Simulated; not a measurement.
# Tb4In2Sb4, PBE: a self-consistent calculation at fixed positions

Program: an electronic-structure code (development build), plane waves with its own PAW datasets. The cell is a known structure type with other elements put in, then strained and with its atoms displaced. It was generated, and needn't be a real material.

## Input

Lengths are in Å, energies in eV and positions fractional. Keys for the starting density, mixing and convergence are left out.

```yaml
crystal:
  lattice:
    - [7.679138, 0.005615, -0.017935]
    - [0.005615, 7.698227, -0.002104]
    - [-0.01029, -0.001207, 4.418533]
  atoms:
    - { symbol: Tb, position: [0.187459, 0.683783, 0.49183] }
    - { symbol: Tb, position: [0.320777, 0.17614, 0.518627] }
    - { symbol: Tb, position: [0.817374, 0.323235, 0.485544] }
    - { symbol: Tb, position: [0.673856, 0.82602, 0.488662] }
    - { symbol: In, position: [0.997638, 0.007198, 0.004484] }
    - { symbol: In, position: [0.508314, 0.498199, 0.002187] }
    - { symbol: Sb, position: [0.384184, 0.879261, 0.973297] }
    - { symbol: Sb, position: [0.118031, 0.382249, 0.015519] }
    - { symbol: Sb, position: [0.621591, 0.115134, 0.005729] }
    - { symbol: Sb, position: [0.872437, 0.628099, 0.993578] }
kpoints:
  mp_grid: { grid: [3, 3, 4], shift: [0.0, 0.5, 0.5] }
magnetization:
  spin_polarized: false
scf:
  occupations: { method: fermi_dirac }
  lower_state_search: "off"
hamiltonian:
  pseudopotentials: { kind: paw }
  xc: pbe
basis:
  ecutwfc: 420
```

## Result

- Free energy: -76894.8764 eV per cell, -7689.4876 eV per atom (its zero depends on the PAW datasets)
- Energy extrapolated to zero smearing: -76893.2255 eV per cell
- Valence electrons: 162
- k-points at the start of the run: 18
- Spin: not polarised

Electrons near each atom are the smooth valence density's integral over a sphere (radii in Å: Tb 1.40, In 1.40, Sb 1.40). The spheres may overlap, only waves up to 11 Å⁻¹ are summed, and the values aren't ionic charges.

| Atom | Electrons |
|---|---|
| Tb 1 | 16.90 |
| Tb 2 | 16.91 |
| Tb 3 | 16.91 |
| Tb 4 | 16.94 |
| In 5 | 11.47 |
| In 6 | 11.47 |
| Sb 7 | 13.39 |
| Sb 8 | 13.32 |
| Sb 9 | 13.38 |
| Sb 10 | 13.32 |

Long-wave Fourier components of the smooth valence density, as its integral over the cell times exp(-iG·r), in electrons:

| h k l | d, Å | Re | Im |
|---|---|---|---|
| 0 1 0 | 7.698 | 1.61 | 0.55 |
| 1 0 0 | 7.679 | -2.16 | 1.28 |
| 1 1 0 | 5.441 | -16.3 | -1.82 |
| 1 -1 0 | 5.433 | -16.9 | 1.06 |
| 0 0 1 | 4.418 | 6.69 | -0.98 |
| 0 2 0 | 3.849 | -13.0 | 0.43 |
| 2 0 0 | 3.840 | -14.8 | -0.70 |
| 1 0 -1 | 3.837 | -2.26 | 4.48 |
| 0 1 -1 | 3.833 | 0.25 | -2.53 |
| 0 1 1 | 3.831 | -1.07 | 2.38 |
| 1 0 1 | 3.822 | 4.27 | -0.87 |
| 1 2 0 | 3.443 | -10.1 | 0.73 |
| 1 -2 0 | 3.439 | 8.75 | 2.13 |
| 2 1 0 | 3.438 | 9.17 | -0.50 |

This state isn't known to be the ground state.
